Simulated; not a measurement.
# CSiOH, HSE06: a self-consistent calculation at fixed positions

Program: an electronic-structure code (development build), plane waves with its own PAW datasets. The system is an isolated atom, molecule or cluster in a periodic box.

## Input

Lengths are in Å, energies in eV and positions fractional. Keys for the starting density, mixing and convergence are left out.

```yaml
crystal:
  lattice:
    - [9.658386, 0.0, 0.0]
    - [0.0, 11.813303, 0.0]
    - [0.0, 0.0, 9.879609]
  atoms:
    - { symbol: C, position: [0.489550447, 0.565182487, 0.504790643] }
    - { symbol: Si, position: [0.565961401, 0.454534297, 0.435420644], spin: 1.0 }
    - { symbol: O, position: [0.434038599, 0.655353996, 0.564579356] }
    - { symbol: H, position: [0.544121594, 0.344646004, 0.499780103] }
kpoints:
  mp_grid: { grid: [1, 1, 1], shift: [0, 0, 0] }
magnetization:
  spin_polarized: true
scf:
  occupations: { method: gaussian, width: 0.0141 }
hamiltonian:
  pseudopotentials: { kind: paw }
  xc: hse06
basis:
  ecutwfc: 420
```

## Result

- Free energy: -1464.5067 eV per cell, -366.1267 eV per atom (its zero depends on the PAW datasets)
- Valence electrons: 15
- k-points at the start of the run: 1
- Spin: collinear
- Total spin moment of the cell: about 1.0 μB

Electrons near each atom are the smooth valence density's integral over a sphere (radii in Å: C 1.06, Si 1.40, O 0.95, H 0.66). The spheres may overlap, only waves up to 11 Å⁻¹ are summed, and the values aren't ionic charges. The spin moments are the program's own, from other spheres that don't overlap.

| Atom | Electrons | Spin moment, μB |
|---|---|---|
| C 1 | 4.25 | 0.05 |
| Si 2 | 3.89 | 0.03 |
| O 3 | 5.66 | 0.21 |
| H 4 | 0.70 | -0.01 |

Long-wave Fourier components of the smooth valence density, as its integral over the cell times exp(-iG·r), in electrons:

| h k l | d, Å | Re | Im |
|---|---|---|---|
| 0 1 0 | 11.813 | -10.8 | 4.74 |
| 0 0 1 | 9.880 | -13.3 | 1.06 |
| 1 0 0 | 9.658 | -13.2 | -0.97 |
| 0 1 1 | 7.579 | 7.26 | -4.42 |
| 0 1 -1 | 7.579 | 11.8 | -4.17 |
| 1 1 0 | 7.477 | 12.1 | -4.17 |
| 1 -1 0 | 7.477 | 6.92 | 4.41 |
| 1 0 1 | 6.906 | 13.2 | -0.09 |
| 1 0 -1 | 6.906 | 10.2 | 2.08 |
| 1 1 1 | 5.962 | -9.75 | 4.50 |
| 1 1 -1 | 5.962 | -11.7 | 2.80 |
| 1 -1 1 | 5.962 | -9.17 | -4.49 |
| 1 -1 -1 | 5.962 | -3.14 | -3.75 |
| 0 2 0 | 5.907 | 2.28 | -5.33 |

This state isn't known to be the ground state.
